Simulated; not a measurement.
# V6Co2, PBE: a self-consistent calculation at fixed positions

Program: an electronic-structure code (development build), plane waves with its own PAW datasets. The cell is a known structure type with other elements put in, at an estimated volume. It was generated, and needn't be a real material.

## Input

Lengths are in Å, energies in eV and positions fractional. Keys for the starting density, mixing and convergence are left out.

```yaml
crystal:
  lattice:
    - [4.758118, 0.0, 0.0]
    - [0.0, 4.758118, 0.0]
    - [0.0, 0.0, 4.758118]
  atoms:
    - { symbol: V, position: [0.25, 0.0, 0.5] }
    - { symbol: V, position: [0.5, 0.75, 0.0] }
    - { symbol: V, position: [0.75, 0.0, 0.5] }
    - { symbol: V, position: [0.5, 0.25, 0.0] }
    - { symbol: V, position: [0.0, 0.5, 0.75] }
    - { symbol: V, position: [0.0, 0.5, 0.25] }
    - { symbol: Co, position: [0.0, 0.0, 0.0] }
    - { symbol: Co, position: [0.5, 0.5, 0.5] }
kpoints:
  mp_grid: { grid: [4, 4, 4], shift: [0.5, 0.5, 0.5] }
magnetization:
  spin_polarized: false
scf:
  occupations: { method: gaussian, width: 0.0251 }
  lower_state_search: "off"
hamiltonian:
  pseudopotentials: { kind: paw }
  xc: pbe
basis:
  ecutwfc: 420
```

## Result

- Free energy: -27728.0336 eV per cell, -3466.0042 eV per atom (its zero depends on the PAW datasets)
- Energy extrapolated to zero smearing: -27728.0288 eV per cell
- Valence electrons: 112
- k-points at the start of the run: 4
- Spin: not polarised

Electrons near each atom are the smooth valence density's integral over a sphere (radii in Å: V 1.40, Co 1.39). The spheres may overlap, only waves up to 11 Å⁻¹ are summed, and the values aren't ionic charges.

| Atom | Electrons |
|---|---|
| V 1 | 12.43 |
| V 2 | 12.43 |
| V 3 | 12.43 |
| V 4 | 12.43 |
| V 5 | 12.43 |
| V 6 | 12.43 |
| Co 7 | 16.89 |
| Co 8 | 16.89 |

Long-wave Fourier components of the smooth valence density, as its integral over the cell times exp(-iG·r), in electrons:

| h k l | d, Å | Re | Im |
|---|---|---|---|
| 0 1 1 | 3.365 | 8.57 | 0.00 |
| 0 1 -1 | 3.365 | 8.57 | 0.00 |
| 1 0 1 | 3.365 | 8.57 | 0.00 |
| 1 0 -1 | 3.365 | 8.57 | 0.00 |
| 1 1 0 | 3.365 | 8.57 | 0.00 |
| 1 -1 0 | 3.365 | 8.57 | 0.00 |
| 0 0 2 | 2.379 | 35.7 | 0.00 |
| 0 2 0 | 2.379 | 35.7 | 0.00 |
| 2 0 0 | 2.379 | 35.7 | 0.00 |
| 0 1 2 | 2.128 | 24.2 | 0.00 |
| 0 1 -2 | 2.128 | 24.2 | 0.00 |
| 0 2 1 | 2.128 | -24.2 | 0.00 |
| 0 2 -1 | 2.128 | -24.2 | 0.00 |
| 1 0 2 | 2.128 | -24.2 | 0.00 |

This state isn't known to be the ground state.
